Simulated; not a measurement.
# Ru3B2Ce, PBE: a self-consistent calculation at fixed positions

Program: an electronic-structure code (development build), plane waves with its own PAW datasets. The cell is a known structure type with other elements put in, then strained and with its atoms displaced. It was generated, and needn't be a real material.

## Input

Lengths are in Å, energies in eV and positions fractional. Keys for the starting density, mixing and convergence are left out.

```yaml
crystal:
  lattice:
    - [5.554689, 0.133309, -0.08102]
    - [-2.661896, 4.679164, 0.140557]
    - [-0.044995, 0.064157, 3.081682]
  atoms:
    - { symbol: Ru, position: [0.484156, 0.990266, 0.419958] }
    - { symbol: Ru, position: [0.498114, 0.492114, 0.43339] }
    - { symbol: Ru, position: [0.987068, 0.501657, 0.522073] }
    - { symbol: B, position: [0.322416, 0.655242, 0.985171] }
    - { symbol: B, position: [0.690142, 0.346265, 0.04087] }
    - { symbol: Ce, position: [0.98224, 0.964662, 0.021866] }
kpoints:
  mp_grid: { grid: [4, 4, 6], shift: [0.0, 0.0, 0.0] }
magnetization:
  spin_polarized: false
scf:
  occupations: { method: fermi_dirac }
  lower_state_search: "off"
hamiltonian:
  pseudopotentials: { kind: paw }
  xc: pbe
basis:
  ecutwfc: 420
```

## Result

- Free energy: -24525.6759 eV per cell, -4087.6126 eV per atom (its zero depends on the PAW datasets)
- Energy extrapolated to zero smearing: -24525.5966 eV per cell
- Valence electrons: 66
- k-points at the start of the run: 52
- Spin: not polarised

Electrons near each atom are the smooth valence density's integral over a sphere (radii in Å: Ru 1.40, B 1.15, Ce 1.40). The spheres may overlap, only waves up to 11 Å⁻¹ are summed, and the values aren't ionic charges.

| Atom | Electrons |
|---|---|
| Ru 1 | 15.50 |
| Ru 2 | 15.55 |
| Ru 3 | 15.57 |
| B 4 | 3.12 |
| B 5 | 3.31 |
| Ce 6 | 9.51 |

Long-wave Fourier components of the smooth valence density, as its integral over the cell times exp(-iG·r), in electrons:

| h k l | d, Å | Re | Im |
|---|---|---|---|
| 1 0 0 | 4.894 | -6.81 | 0.60 |
| 0 1 0 | 4.738 | -7.66 | 2.07 |
| 1 -1 0 | 4.688 | -7.28 | -2.97 |
| 0 0 1 | 3.079 | -19.9 | -8.43 |
| 1 1 0 | 2.805 | -2.87 | -0.35 |
| 2 -1 0 | 2.774 | -2.72 | -0.30 |
| 1 -2 0 | 2.689 | -3.10 | 0.55 |
| 0 1 1 | 2.634 | 10.7 | -1.54 |
| 1 -1 -1 | 2.631 | 10.9 | 1.95 |
| 1 0 -1 | 2.612 | 9.31 | -7.72 |
| 1 0 1 | 2.600 | 9.02 | 8.74 |
| 0 1 -1 | 2.532 | 10.4 | 2.62 |
| 1 -1 1 | 2.519 | 9.17 | 0.16 |
| 2 0 0 | 2.447 | 24.5 | 3.72 |

This state isn't known to be the ground state.
